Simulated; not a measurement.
# In2Ge2Li2, PBEsol: a self-consistent calculation at fixed positions

Program: an electronic-structure code (development build), plane waves with its own PAW datasets. The cell is a known structure type with other elements put in, at an estimated volume. It was generated, and needn't be a real material.

## Input

Lengths are in Å, energies in eV and positions fractional. Keys for the starting density, mixing and convergence are left out.

```yaml
crystal:
  lattice:
    - [4.37551, 0.0, 0.0]
    - [-2.187755, 3.789307, 0.0]
    - [0.0, 0.0, 7.108763]
  atoms:
    - { symbol: In, position: [0.3333, 0.6667, 0.059] }
    - { symbol: In, position: [0.6666, 0.3333, 0.559] }
    - { symbol: Ge, position: [0.3333, 0.6667, 0.444] }
    - { symbol: Ge, position: [0.6666, 0.3333, 0.944] }
    - { symbol: Li, position: [0.0, 0.0, 0.247] }
    - { symbol: Li, position: [0.0, 0.0, 0.747] }
kpoints:
  mp_grid: { grid: [5, 5, 3], shift: [0.0, 0.0, 0.5] }
magnetization:
  spin_polarized: false
scf:
  occupations: { method: fermi_dirac }
  lower_state_search: "off"
hamiltonian:
  pseudopotentials: { kind: paw }
  xc: pbesol
basis:
  ecutwfc: 420
```

## Result

- Free energy: -19964.9119 eV per cell, -3327.4853 eV per atom (its zero depends on the PAW datasets)
- Energy extrapolated to zero smearing: -19964.8998 eV per cell
- Valence electrons: 60
- k-points at the start of the run: 24
- Spin: not polarised

Electrons near each atom are the smooth valence density's integral over a sphere (radii in Å: In 1.40, Ge 1.40, Li 1.40). The spheres may overlap, only waves up to 11 Å⁻¹ are summed, and the values aren't ionic charges.

| Atom | Electrons |
|---|---|
| In 1 | 11.59 |
| In 2 | 11.59 |
| Ge 3 | 13.04 |
| Ge 4 | 13.04 |
| Li 5 | 2.56 |
| Li 6 | 2.56 |

Long-wave Fourier components of the smooth valence density, as the integral over the cell of the density times exp(-iG·r), in electrons:

| h k l | d, Å | Re | Im |
|---|---|---|---|
| 0 1 0 | 3.789 | -15.9 | 0.00 |
| 1 0 0 | 3.789 | -15.9 | -0.01 |
| 1 -1 0 | 3.789 | -15.9 | -0.01 |
| 0 0 2 | 3.554 | 24.9 | 1.91 |
| 0 1 1 | 3.344 | 11.3 | -3.41 |
| 0 1 -1 | 3.344 | -11.3 | -3.41 |
| 1 0 1 | 3.344 | -11.3 | 3.40 |
| 1 0 -1 | 3.344 | 11.3 | 3.41 |
| 1 -1 1 | 3.344 | 11.3 | -3.40 |
| 1 -1 -1 | 3.344 | -11.3 | -3.41 |
| 0 1 2 | 2.592 | -14.9 | -1.41 |
| 0 1 -2 | 2.592 | -14.9 | 1.41 |
| 1 0 2 | 2.592 | -14.9 | -1.41 |
| 1 0 -2 | 2.592 | -14.9 | 1.40 |

This state isn't known to be the ground state.
